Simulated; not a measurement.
# F6PdZn, a composed functional: a self-consistent calculation at fixed positions

Program: an electronic-structure code (development build), plane waves with its own PAW datasets. The cell is strained, with displaced atoms. It was generated, and needn't be a real material.

## Input

Lengths are in Å, energies in eV and positions fractional. Keys for the starting density, mixing and convergence are left out.

```yaml
crystal:
  lattice:
    - [2.450147, 4.309968, 0.007736]
    - [-2.506785, 4.342668, -0.021322]
    - [0.045668, -2.891443, 4.691388]
  atoms:
    - { symbol: F, position: [0.247883, 0.611291, 0.769487] }
    - { symbol: F, position: [0.90247, 0.264547, 0.756716] }
    - { symbol: F, position: [0.620221, 0.90442, 0.778867] }
    - { symbol: F, position: [0.742828, 0.376735, 0.225051] }
    - { symbol: F, position: [0.073591, 0.770093, 0.227011] }
    - { symbol: F, position: [0.377193, 0.074107, 0.207743] }
    - { symbol: Pd, position: [0.948718, 0.002178, 0.982149] }
    - { symbol: Zn, position: [0.479813, 0.55463, 0.521493] }
kpoints:
  mp_grid: { grid: [5, 5, 4], shift: [0.0, 0.0, 0.0] }
magnetization:
  spin_polarized: false
scf:
  occupations: { method: tetrahedron }
  lower_state_search: "off"
hamiltonian:
  pseudopotentials: { kind: paw }
  xc: { exchange: r2scan, correlation: pbe }
basis:
  ecutwfc: 500
```

## Result

- Free energy: -15164.9751 eV per cell, -1895.6219 eV per atom (its zero depends on the PAW datasets)
- Valence electrons: 72
- k-points at the start of the run: 51
- Spin: not polarised

Electrons near each atom are the smooth valence density's integral over a sphere (radii in Å: F 0.96, Pd 1.40, Zn 1.40). The spheres may overlap, only waves up to 11 Å⁻¹ are summed, and the values aren't ionic charges.

| Atom | Electrons |
|---|---|
| F 1 | 6.73 |
| F 2 | 6.69 |
| F 3 | 6.96 |
| F 4 | 6.78 |
| F 5 | 6.75 |
| F 6 | 6.67 |
| Pd 7 | 18.52 |
| Zn 8 | 11.27 |

Long-wave Fourier components of the smooth valence density, as its integral over the cell times exp(-iG·r), in electrons:

| h k l | d, Å | Re | Im |
|---|---|---|---|
| 0 0 1 | 4.687 | 10.3 | 3.10 |
| 1 1 -1 | 4.138 | 4.27 | 4.64 |
| 0 1 0 | 4.121 | 6.38 | 3.28 |
| 1 0 0 | 4.101 | 4.95 | 3.75 |
| 0 1 -1 | 3.703 | 24.8 | -1.16 |
| 1 1 0 | 3.679 | 23.9 | 1.35 |
| 1 0 -1 | 3.640 | 22.5 | 4.75 |
| 1 1 -2 | 2.732 | 16.8 | 2.03 |
| 1 0 1 | 2.727 | 14.5 | 3.80 |
| 0 1 1 | 2.712 | 16.5 | -4.00 |
| 1 2 -1 | 2.507 | 3.55 | -0.86 |
| 2 1 -1 | 2.479 | -0.20 | 4.35 |
| 1 -1 0 | 2.478 | 2.04 | 5.93 |
| 0 1 -2 | 2.370 | 2.85 | -1.20 |

This state isn't known to be the ground state.
